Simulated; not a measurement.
# Sb2O6Ba6B2, r2SCAN: a self-consistent calculation at fixed positions

Program: an electronic-structure code (development build), plane waves with its own PAW datasets. The cell is a known structure type with other elements put in, at an estimated volume. It was generated, and needn't be a real material.

## Input

Lengths are in Å, energies in eV and positions fractional. Keys for the starting density, mixing and convergence are left out.

```yaml
crystal:
  lattice:
    - [5.664476, 0.0, 0.0]
    - [-2.832238, 4.905582, 0.0]
    - [0.0, 0.0, 13.941908]
  atoms:
    - { symbol: Sb, position: [0.0, 0.0, 0.0] }
    - { symbol: Sb, position: [0.0, 0.0, 0.5] }
    - { symbol: O, position: [0.5225, 0.045, 0.25] }
    - { symbol: O, position: [0.4775, 0.5225, 0.75] }
    - { symbol: O, position: [0.955, 0.4775, 0.25] }
    - { symbol: O, position: [0.4775, 0.955, 0.75] }
    - { symbol: O, position: [0.5225, 0.4775, 0.25] }
    - { symbol: O, position: [0.045, 0.5225, 0.75] }
    - { symbol: Ba, position: [0.33333, 0.66667, 0.09945] }
    - { symbol: Ba, position: [0.66666, 0.33333, 0.59945] }
    - { symbol: Ba, position: [0.33333, 0.66667, 0.40055] }
    - { symbol: Ba, position: [0.66667, 0.33334, 0.90055] }
    - { symbol: B, position: [0.33333, 0.66667, 0.75] }
    - { symbol: B, position: [0.66666, 0.33333, 0.25] }
    - { symbol: Ba, position: [0.0, 0.0, 0.25] }
    - { symbol: Ba, position: [0.0, 0.0, 0.75] }
kpoints:
  mp_grid: { grid: [4, 4, 2], shift: [0.0, 0.0, 0.5] }
magnetization:
  spin_polarized: false
scf:
  occupations: { method: fermi_dirac }
  lower_state_search: "off"
hamiltonian:
  pseudopotentials: { kind: paw }
  xc: r2scan
basis:
  ecutwfc: 500
```

## Result

- Free energy: -52534.1804 eV per cell, -3283.3863 eV per atom (its zero depends on the PAW datasets)
- Energy extrapolated to zero smearing: -52534.1804 eV per cell
- Valence electrons: 132
- k-points at the start of the run: 4
- Spin: not polarised

Electrons near each atom are the smooth valence density's integral over a sphere (radii in Å: Sb 1.40, O 0.95, Ba 1.40, B 1.15). The spheres may overlap, only waves up to 11 Å⁻¹ are summed, and the values aren't ionic charges.

| Atom | Electrons |
|---|---|
| Sb 1 | 13.27 |
| Sb 2 | 13.27 |
| O 3 | 5.83 |
| O 4 | 5.83 |
| O 5 | 5.83 |
| O 6 | 5.83 |
| O 7 | 5.83 |
| O 8 | 5.83 |
| Ba 9 | 7.34 |
| Ba 10 | 7.34 |
| Ba 11 | 7.34 |
| Ba 12 | 7.34 |
| B 13 | 4.88 |
| B 14 | 4.88 |
| Ba 15 | 7.38 |
| Ba 16 | 7.38 |

Long-wave Fourier components of the smooth valence density, as its integral over the cell times exp(-iG·r), in electrons:

| h k l | d, Å | Re | Im |
|---|---|---|---|
| 0 0 2 | 6.971 | -18.5 | 0.00 |
| 0 1 0 | 4.906 | 11.4 | 0.00 |
| 1 0 0 | 4.906 | 11.4 | 0.00 |
| 1 -1 0 | 4.906 | 11.4 | 0.00 |
| 0 1 1 | 4.628 | 2.74 | 0.00 |
| 0 1 -1 | 4.628 | -2.74 | 0.00 |
| 1 0 1 | 4.628 | -2.74 | 0.00 |
| 1 0 -1 | 4.628 | 2.74 | 0.00 |
| 1 -1 1 | 4.628 | 2.74 | 0.00 |
| 1 -1 -1 | 4.628 | -2.74 | 0.00 |
| 0 1 2 | 4.012 | 20.9 | 0.00 |
| 0 1 -2 | 4.012 | 20.9 | 0.00 |
| 1 0 2 | 4.012 | 20.9 | 0.00 |
| 1 0 -2 | 4.012 | 20.9 | 0.00 |

This state isn't known to be the ground state.
